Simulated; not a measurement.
# SeCs2Cl6, PBE: a self-consistent calculation at fixed positions

Program: an electronic-structure code (development build), plane waves with its own PAW datasets. The cell is strained, with displaced atoms. It was generated, and needn't be a real material.

## Input

Lengths are in Å, energies in eV and positions fractional. Keys for the starting density, mixing and convergence are left out.

```yaml
crystal:
  lattice:
    - [-0.009172, 5.176877, 5.171916]
    - [5.157208, -0.002983, 5.165727]
    - [5.15376, 5.16724, 0.000464]
  atoms:
    - { symbol: Se, position: [0.005327, 0.997899, 0.995327] }
    - { symbol: Cs, position: [0.254515, 0.252197, 0.247144] }
    - { symbol: Cs, position: [0.74943, 0.752615, 0.751216] }
    - { symbol: Cl, position: [0.764875, 0.224548, 0.242667] }
    - { symbol: Cl, position: [0.229824, 0.767586, 0.2372] }
    - { symbol: Cl, position: [0.237341, 0.767044, 0.760499] }
    - { symbol: Cl, position: [0.763722, 0.232878, 0.773911] }
    - { symbol: Cl, position: [0.240231, 0.230446, 0.767257] }
    - { symbol: Cl, position: [0.771553, 0.761306, 0.240862] }
kpoints:
  mp_grid: { grid: [3, 3, 3], shift: [0.0, 0.0, 0.0] }
magnetization:
  spin_polarized: false
scf:
  occupations: { method: fermi_dirac }
  lower_state_search: "off"
hamiltonian:
  pseudopotentials: { kind: paw }
  xc: pbe
basis:
  ecutwfc: 420
```

## Result

- Free energy: -23298.0909 eV per cell, -2588.6768 eV per atom (its zero depends on the PAW datasets)
- Energy extrapolated to zero smearing: -23298.0909 eV per cell
- Valence electrons: 76
- k-points at the start of the run: 14
- Spin: not polarised

Electrons near each atom are the smooth valence density's integral over a sphere (radii in Å: Se 1.40, Cs 1.40, Cl 1.28). The spheres may overlap, only waves up to 11 Å⁻¹ are summed, and the values aren't ionic charges.

| Atom | Electrons |
|---|---|
| Se 1 | 14.81 |
| Cs 2 | 6.68 |
| Cs 3 | 6.68 |
| Cl 4 | 6.17 |
| Cl 5 | 6.18 |
| Cl 6 | 6.18 |
| Cl 7 | 6.19 |
| Cl 8 | 6.18 |
| Cl 9 | 6.18 |

Long-wave Fourier components of the smooth valence density, as the integral over the cell of the density times exp(-iG·r), in electrons:

| h k l | d, Å | Re | Im |
|---|---|---|---|
| 1 0 0 | 5.976 | 17.2 | -0.47 |
| 0 1 0 | 5.967 | 18.0 | 0.25 |
| 1 1 1 | 5.962 | 17.9 | 0.04 |
| 0 0 1 | 5.962 | 17.2 | 0.29 |
| 1 0 1 | 5.173 | 13.0 | -0.70 |
| 1 1 0 | 5.169 | 12.9 | 0.60 |
| 0 1 1 | 5.160 | 12.9 | 0.11 |
| 2 1 1 | 3.659 | 11.7 | 0.05 |
| 1 -1 0 | 3.658 | 11.6 | -0.98 |
| 0 1 -1 | 3.654 | 11.6 | -0.78 |
| 1 0 -1 | 3.654 | 11.4 | -0.33 |
| 1 2 1 | 3.650 | 11.7 | -0.42 |
| 1 1 2 | 3.649 | 11.5 | 0.21 |
| 2 0 1 | 3.122 | 10.3 | -0.54 |

This state isn't known to be the ground state.
